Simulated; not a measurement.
# Rb2F6Ge, r2SCAN: a self-consistent calculation at fixed positions

Program: an electronic-structure code (development build), plane waves with its own PAW datasets. The cell is strained, with displaced atoms. It was generated, and needn't be a real material.

## Input

Lengths are in Å, energies in eV and positions fractional. Keys for the starting density, mixing and convergence are left out.

```yaml
crystal:
  lattice:
    - [5.858982, -0.235297, 0.008745]
    - [-3.133264, 5.136069, -0.08325]
    - [0.007198, -0.074961, 4.902431]
  atoms:
    - { symbol: Rb, position: [0.332199, 0.681948, 0.71935] }
    - { symbol: Rb, position: [0.665651, 0.32257, 0.338746] }
    - { symbol: F, position: [0.153431, 0.866149, 0.19659] }
    - { symbol: F, position: [0.168143, 0.294268, 0.26754] }
    - { symbol: F, position: [0.72769, 0.842427, 0.213605] }
    - { symbol: F, position: [0.84787, 0.166321, 0.795597] }
    - { symbol: F, position: [0.274391, 0.116544, 0.811428] }
    - { symbol: F, position: [0.855652, 0.725567, 0.753926] }
    - { symbol: Ge, position: [0.007319, 0.01573, 0.974002] }
kpoints:
  mp_grid: { grid: [4, 4, 4], shift: [0.0, 0.0, 0.0] }
magnetization:
  spin_polarized: false
scf:
  occupations: { method: fermi_dirac, width: 0.0277 }
  lower_state_search: "off"
hamiltonian:
  pseudopotentials: { kind: paw }
  xc: r2scan
basis:
  ecutwfc: 500
```

## Result

- Free energy: -15725.3525 eV per cell, -1747.2614 eV per atom (its zero depends on the PAW datasets)
- Energy extrapolated to zero smearing: -15725.3525 eV per cell
- Valence electrons: 74
- k-points at the start of the run: 36
- Spin: not polarised

Electrons near each atom are the smooth valence density's integral over a sphere (radii in Å: Rb 1.40, F 0.96, Ge 1.40). The spheres may overlap, only waves up to 11 Å⁻¹ are summed, and the values aren't ionic charges.

| Atom | Electrons |
|---|---|
| Rb 1 | 7.47 |
| Rb 2 | 7.46 |
| F 3 | 6.76 |
| F 4 | 6.72 |
| F 5 | 6.76 |
| F 6 | 6.75 |
| F 7 | 6.96 |
| F 8 | 6.79 |
| Ge 9 | 15.70 |

Long-wave Fourier components of the smooth valence density, as its integral over the cell times exp(-iG·r), in electrons:

| h k l | d, Å | Re | Im |
|---|---|---|---|
| 1 -1 0 | 5.234 | 17.5 | -1.25 |
| 0 1 0 | 5.004 | 19.2 | -0.48 |
| 0 0 1 | 4.901 | 14.0 | 2.35 |
| 1 0 0 | 4.879 | 17.8 | -1.14 |
| 1 -1 1 | 3.608 | 11.4 | -1.35 |
| 0 1 -1 | 3.557 | 18.4 | -1.19 |
| 1 -1 -1 | 3.547 | 14.1 | 1.42 |
| 1 0 -1 | 3.482 | 13.0 | -4.48 |
| 0 1 1 | 3.449 | 14.0 | 3.12 |
| 1 0 1 | 3.433 | 12.8 | -0.16 |
| 1 -2 0 | 3.003 | 8.40 | -3.77 |
| 2 -1 0 | 2.922 | 8.45 | -0.35 |
| 1 1 0 | 2.802 | 8.42 | -2.23 |
| 2 -2 0 | 2.617 | -3.38 | -0.38 |

This state isn't known to be the ground state.
